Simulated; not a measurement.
# La3Tl, r2SCAN: a self-consistent calculation at fixed positions

Program: an electronic-structure code (development build), plane waves with its own PAW datasets. The cell is a known structure type with other elements put in, at an estimated volume. It was generated, and needn't be a real material.

## Input

Lengths are in Å, energies in eV and positions fractional. Keys for the starting density, mixing and convergence are left out.

```yaml
crystal:
  lattice:
    - [5.15247, 0.0, 0.0]
    - [0.0, 5.15247, 0.0]
    - [0.0, 0.0, 5.15247]
  atoms:
    - { symbol: La, position: [0.0, 0.5, 0.5] }
    - { symbol: La, position: [0.5, 0.0, 0.5] }
    - { symbol: La, position: [0.5, 0.5, 0.0] }
    - { symbol: Tl, position: [0.0, 0.0, 0.0] }
kpoints:
  mp_grid: { grid: [4, 4, 4], shift: [0.0, 0.0, 0.0] }
magnetization:
  spin_polarized: false
scf:
  occupations: { method: cold, width: 0.1541 }
  lower_state_search: "off"
hamiltonian:
  pseudopotentials: { kind: paw }
  xc: r2scan
basis:
  ecutwfc: 500
```

## Result

- Free energy: -30253.7671 eV per cell, -7563.4418 eV per atom (its zero depends on the PAW datasets)
- Energy extrapolated to zero smearing: -30253.7591 eV per cell
- Valence electrons: 46
- k-points at the start of the run: 10
- Spin: not polarised

Electrons near each atom are the smooth valence density's integral over a sphere (radii in Å: La 1.40, Tl 1.40). The spheres may overlap, only waves up to 11 Å⁻¹ are summed, and the values aren't ionic charges.

| Atom | Electrons |
|---|---|
| La 1 | 8.24 |
| La 2 | 8.24 |
| La 3 | 8.24 |
| Tl 4 | 11.35 |

Long-wave Fourier components of the smooth valence density, as its integral over the cell times exp(-iG·r), in electrons:

| h k l | d, Å | Re | Im |
|---|---|---|---|
| 0 0 1 | 5.152 | 2.92 | 0.00 |
| 0 1 0 | 5.152 | 2.92 | 0.00 |
| 1 0 0 | 5.152 | 2.92 | 0.00 |
| 0 1 1 | 3.643 | 3.16 | 0.00 |
| 0 1 -1 | 3.643 | 3.16 | 0.00 |
| 1 0 1 | 3.643 | 3.16 | 0.00 |
| 1 0 -1 | 3.643 | 3.16 | 0.00 |
| 1 1 0 | 3.643 | 3.16 | 0.00 |
| 1 -1 0 | 3.643 | 3.16 | 0.00 |
| 1 1 1 | 2.975 | 18.4 | 0.00 |
| 1 1 -1 | 2.975 | 18.4 | 0.00 |
| 1 -1 1 | 2.975 | 18.4 | 0.00 |
| 1 -1 -1 | 2.975 | 18.4 | 0.00 |
| 0 0 2 | 2.576 | 14.5 | 0.00 |

This state isn't known to be the ground state.
